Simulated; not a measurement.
# Sn8Ru2Mg2, PBE: a self-consistent calculation at fixed positions

Program: an electronic-structure code (development build), plane waves with its own PAW datasets. The cell is a crystal's, with a point defect. It was generated, and needn't be a real material.

## Input

Lengths are in Å, energies in eV and positions fractional. Keys for the starting density, mixing and convergence are left out.

```yaml
crystal:
  lattice:
    - [0.07908, 6.874731, -0.312646]
    - [6.665577, 0.07908, -0.021703]
    - [3.390312, 3.735961, -5.926899]
  atoms:
    - { symbol: Sn, position: [0.263174, 0.261234, 0.482469] }
    - { symbol: Ru, position: [0.732941, 0.750339, 0.508315] }
    - { symbol: Sn, position: [0.718096, 0.511968, 0.262119] }
    - { symbol: Sn, position: [0.505163, 0.001989, 0.293548] }
    - { symbol: Sn, position: [0.024391, 0.196121, 0.266482] }
    - { symbol: Ru, position: [0.201722, 0.704742, 0.274397] }
    - { symbol: Sn, position: [0.815156, 0.2902, 0.714891] }
    - { symbol: Sn, position: [0.99818, 0.819412, 0.706048] }
    - { symbol: Sn, position: [0.478444, 0.001092, 0.71629] }
    - { symbol: Sn, position: [0.298127, 0.492858, 0.724589] }
    - { symbol: Mg, position: [0.006099, 0.999761, 0.993557] }
    - { symbol: Mg, position: [0.492541, 0.500405, 0.009543] }
kpoints:
  mp_grid: { grid: [3, 3, 3], shift: [0.5, 0.0, 0.0] }
magnetization:
  spin_polarized: false
scf:
  occupations: { method: fermi_dirac }
  lower_state_search: "off"
hamiltonian:
  pseudopotentials: { kind: paw }
  xc: pbe
basis:
  ecutwfc: 420
```

## Result

- Free energy: -63794.9847 eV per cell, -5316.2487 eV per atom (its zero depends on the PAW datasets)
- Energy extrapolated to zero smearing: -63794.8665 eV per cell
- Valence electrons: 164
- k-points at the start of the run: 14
- Spin: not polarised

Electrons near each atom are the smooth valence density's integral over a sphere (radii in Å: Sn 1.40, Ru 1.40, Mg 1.40). The spheres may overlap, only waves up to 11 Å⁻¹ are summed, and the values aren't ionic charges.

| Atom | Electrons |
|---|---|
| Sn 1 | 12.64 |
| Ru 2 | 15.07 |
| Sn 3 | 12.28 |
| Sn 4 | 12.33 |
| Sn 5 | 12.29 |
| Ru 6 | 14.84 |
| Sn 7 | 12.29 |
| Sn 8 | 12.33 |
| Sn 9 | 12.30 |
| Sn 10 | 12.31 |
| Mg 11 | 9.05 |
| Mg 12 | 9.05 |

Long-wave Fourier components of the smooth valence density, as the integral over the cell of the density times exp(-iG·r), in electrons:

| h k l | d, Å | Re | Im |
|---|---|---|---|
| 1 0 1 | 6.133 | -0.29 | -2.02 |
| 0 1 1 | 5.776 | -0.28 | -0.26 |
| 0 1 0 | 5.752 | 1.30 | 3.83 |
| 0 0 1 | 5.742 | -25.4 | -3.30 |
| 1 0 0 | 5.664 | 0.46 | -3.68 |
| 1 1 1 | 4.833 | 14.4 | -0.46 |
| 1 -1 0 | 4.723 | 11.6 | 1.08 |
| 1 1 2 | 3.826 | -7.79 | -2.25 |
| 1 -1 1 | 3.758 | -0.99 | 1.15 |
| 1 1 0 | 3.581 | 2.01 | -0.93 |
| 1 -1 -1 | 3.547 | 2.30 | -1.83 |
| 1 0 2 | 3.478 | 0.96 | 2.70 |
| 2 0 1 | 3.426 | 4.68 | 3.76 |
| 0 2 1 | 3.332 | 9.17 | 0.38 |

This state isn't known to be the ground state.
